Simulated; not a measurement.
# As2F2V2, PBE: a self-consistent calculation at fixed positions

Program: an electronic-structure code (development build), plane waves with its own PAW datasets. The cell is a known structure type with other elements put in, at an estimated volume. It was generated, and needn't be a real material.

## Input

Lengths are in Å, energies in eV and positions fractional. Keys for the starting density, mixing and convergence are left out.

```yaml
crystal:
  lattice:
    - [3.328438, 0.0, 0.0]
    - [0.0, 3.328438, 0.0]
    - [0.0, 0.0, 7.531797]
  atoms:
    - { symbol: As, position: [0.25, 0.25, 0.6117] }
    - { symbol: As, position: [0.75, 0.75, 0.3883] }
    - { symbol: F, position: [0.75, 0.25, 0.0] }
    - { symbol: F, position: [0.25, 0.75, 0.0] }
    - { symbol: V, position: [0.25, 0.25, 0.2558] }
    - { symbol: V, position: [0.75, 0.75, 0.7442] }
kpoints:
  mp_grid: { grid: [5, 5, 3], shift: [0.0, 0.0, 0.5] }
magnetization:
  spin_polarized: false
scf:
  occupations: { method: fermi_dirac }
  lower_state_search: "off"
hamiltonian:
  pseudopotentials: { kind: paw }
  xc: pbe
basis:
  ecutwfc: 420
```

## Result

- Free energy: -17153.3145 eV per cell, -2858.8857 eV per atom (its zero depends on the PAW datasets)
- Energy extrapolated to zero smearing: -17153.1955 eV per cell
- Valence electrons: 70
- k-points at the start of the run: 12
- Spin: not polarised

Electrons near each atom are the smooth valence density's integral over a sphere (radii in Å: As 1.40, F 0.96, V 1.40). The spheres may overlap, only waves up to 11 Å⁻¹ are summed, and the values aren't ionic charges.

| Atom | Electrons |
|---|---|
| As 1 | 14.28 |
| As 2 | 14.28 |
| F 3 | 6.61 |
| F 4 | 6.61 |
| V 5 | 11.98 |
| V 6 | 11.98 |

Long-wave Fourier components of the smooth valence density, as its integral over the cell times exp(-iG·r), in electrons:

| h k l | d, Å | Re | Im |
|---|---|---|---|
| 0 0 1 | 7.532 | -8.55 | 0.00 |
| 0 0 2 | 3.766 | -3.03 | 0.00 |
| 0 1 1 | 3.044 | -3.59 | 0.00 |
| 0 1 -1 | 3.044 | 3.59 | 0.00 |
| 1 0 1 | 3.044 | -3.59 | 0.00 |
| 1 0 -1 | 3.044 | 3.59 | 0.00 |
| 0 0 3 | 2.511 | 21.0 | 0.00 |
| 0 1 2 | 2.494 | -16.0 | 0.00 |
| 0 1 -2 | 2.494 | 16.0 | 0.00 |
| 1 0 2 | 2.494 | -16.0 | 0.00 |
| 1 0 -2 | 2.494 | 16.0 | 0.00 |
| 1 1 0 | 2.354 | -20.9 | 0.00 |
| 1 -1 0 | 2.354 | 20.9 | 0.00 |
| 1 1 1 | 2.246 | 21.6 | 0.00 |

This state isn't known to be the ground state.
